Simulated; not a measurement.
# ZnGd, r2SCAN: a self-consistent calculation at fixed positions

Program: an electronic-structure code (development build), plane waves with its own PAW datasets. The cell is a known structure type with other elements put in, at an estimated volume. It was generated, and needn't be a real material.

## Input

Lengths are in Å, energies in eV and positions fractional. Keys for the starting density, mixing and convergence are left out.

```yaml
crystal:
  lattice:
    - [3.486991, 0.0, 0.0]
    - [0.0, 3.486991, 0.0]
    - [0.0, 0.0, 3.486991]
  atoms:
    - { symbol: Zn, position: [0.5, 0.5, 0.5] }
    - { symbol: Gd, position: [0.0, 0.0, 0.0] }
kpoints:
  mp_grid: { grid: [5, 5, 5], shift: [0.0, 0.0, 0.0] }
magnetization:
  spin_polarized: false
scf:
  occupations: { method: fermi_dirac }
hamiltonian:
  pseudopotentials: { kind: paw }
  xc: r2scan
basis:
  ecutwfc: 500
```

## Result

- Free energy: -12664.5819 eV per cell, -6332.2910 eV per atom (its zero depends on the PAW datasets)
- Energy extrapolated to zero smearing: -12664.5233 eV per cell
- Valence electrons: 30
- k-points at the start of the run: 63 (the crystal's symmetry wasn't imposed)
- Spin: not polarised

Electrons near each atom are the smooth valence density's integral over a sphere (radii in Å: Zn 1.40, Gd 1.40). The spheres may overlap, only waves up to 11 Å⁻¹ are summed, and the values aren't ionic charges.

| Atom | Electrons |
|---|---|
| Zn 1 | 11.37 |
| Gd 2 | 15.88 |

Long-wave Fourier components of the smooth valence density, as its integral over the cell times exp(-iG·r), in electrons:

| h k l | d, Å | Re | Im |
|---|---|---|---|
| 0 0 1 | 3.487 | 2.64 | 0.00 |
| 0 1 0 | 3.487 | 2.64 | 0.00 |
| 1 0 0 | 3.487 | 2.64 | 0.00 |
| 0 1 1 | 2.466 | 16.2 | 0.00 |
| 0 1 -1 | 2.466 | 16.2 | 0.00 |
| 1 0 1 | 2.466 | 16.2 | 0.00 |
| 1 0 -1 | 2.466 | 16.2 | 0.00 |
| 1 1 0 | 2.466 | 16.2 | 0.00 |
| 1 -1 0 | 2.466 | 16.2 | 0.00 |
| 1 1 1 | 2.013 | 0.46 | 0.00 |
| 1 1 -1 | 2.013 | 0.46 | 0.00 |
| 1 -1 1 | 2.013 | 0.46 | 0.00 |
| 1 -1 -1 | 2.013 | 0.46 | 0.00 |
| 0 0 2 | 1.744 | 10.8 | 0.00 |

This state isn't known to be the ground state.
